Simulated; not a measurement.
# Au4Ge4Mg2, HSE06: a self-consistent calculation at fixed positions

Program: an electronic-structure code (development build), plane waves with its own PAW datasets. The cell is a known structure type with other elements put in, then strained and with its atoms displaced. It was generated, and needn't be a real material.

## Input

Lengths are in Å, energies in eV and positions fractional. Keys for the starting density, mixing and convergence are left out.

```yaml
crystal:
  lattice:
    - [6.647375, 0.145405, 0.040141]
    - [0.145405, 6.908785, 0.013378]
    - [0.023642, 0.00788, 4.102768]
  atoms:
    - { symbol: Au, position: [0.167771, 0.668586, 0.411859] }
    - { symbol: Au, position: [0.325871, 0.210307, 0.499123] }
    - { symbol: Au, position: [0.8436, 0.318878, 0.481528] }
    - { symbol: Au, position: [0.666292, 0.820066, 0.488675] }
    - { symbol: Ge, position: [0.405813, 0.858708, 0.983236] }
    - { symbol: Ge, position: [0.103931, 0.367566, 0.018432] }
    - { symbol: Ge, position: [0.61235, 0.12848, 0.977346] }
    - { symbol: Ge, position: [0.871526, 0.597988, 0.050177] }
    - { symbol: Mg, position: [0.027152, 0.969971, 0.015113] }
    - { symbol: Mg, position: [0.501227, 0.457038, 0.955816] }
kpoints:
  mp_grid: { grid: [2, 2, 3], shift: [0, 0, 0] }
magnetization:
  spin_polarized: false
scf:
  occupations: { method: gaussian, width: 0.2132 }
hamiltonian:
  pseudopotentials: { kind: paw }
  xc: hse06
basis:
  ecutwfc: 420
```

## Result

The hybrid ran on the mesh above. Its free energy and density were then corrected to a 3×3×5 mesh, by adding the change that a PBE run showed between the two meshes.

- Free energy: -73637.9805 eV per cell, -7363.7981 eV per atom (its zero depends on the PAW datasets)
- Valence electrons: 152
- k-points at the start of the run: 8
- Spin: not polarised

Electrons near each atom are the smooth valence density's integral over a sphere (radii in Å: Au 1.40, Ge 1.40, Mg 1.40). The spheres may overlap, only waves up to 11 Å⁻¹ are summed, and the values aren't ionic charges.

| Atom | Electrons |
|---|---|
| Au 1 | 17.89 |
| Au 2 | 17.83 |
| Au 3 | 17.88 |
| Au 4 | 17.83 |
| Ge 5 | 12.98 |
| Ge 6 | 13.25 |
| Ge 7 | 13.01 |
| Ge 8 | 13.24 |
| Mg 9 | 8.89 |
| Mg 10 | 9.06 |

Long-wave Fourier components of the smooth valence density, as its integral over the cell times exp(-iG·r), in electrons:

| h k l | d, Å | Re | Im |
|---|---|---|---|
| 0 1 0 | 6.904 | -6.04 | -3.84 |
| 1 0 0 | 6.643 | 0.00 | 0.12 |
| 1 1 0 | 4.893 | -23.2 | 0.25 |
| 1 -1 0 | 4.687 | -20.2 | 1.79 |
| 0 0 1 | 4.103 | 3.90 | -11.0 |
| 0 1 1 | 3.532 | 8.48 | 7.25 |
| 0 1 -1 | 3.522 | -6.28 | -5.03 |
| 1 0 1 | 3.509 | -4.31 | -12.1 |
| 1 0 -1 | 3.472 | 1.50 | 11.5 |
| 0 2 0 | 3.452 | -22.0 | 9.61 |
| 2 0 0 | 3.321 | -3.22 | -2.75 |
| 1 1 1 | 3.161 | 8.42 | 0.09 |
| 1 1 -1 | 3.127 | 3.16 | -3.88 |
| 1 2 0 | 3.118 | 0.26 | 2.15 |

This state isn't known to be the ground state.
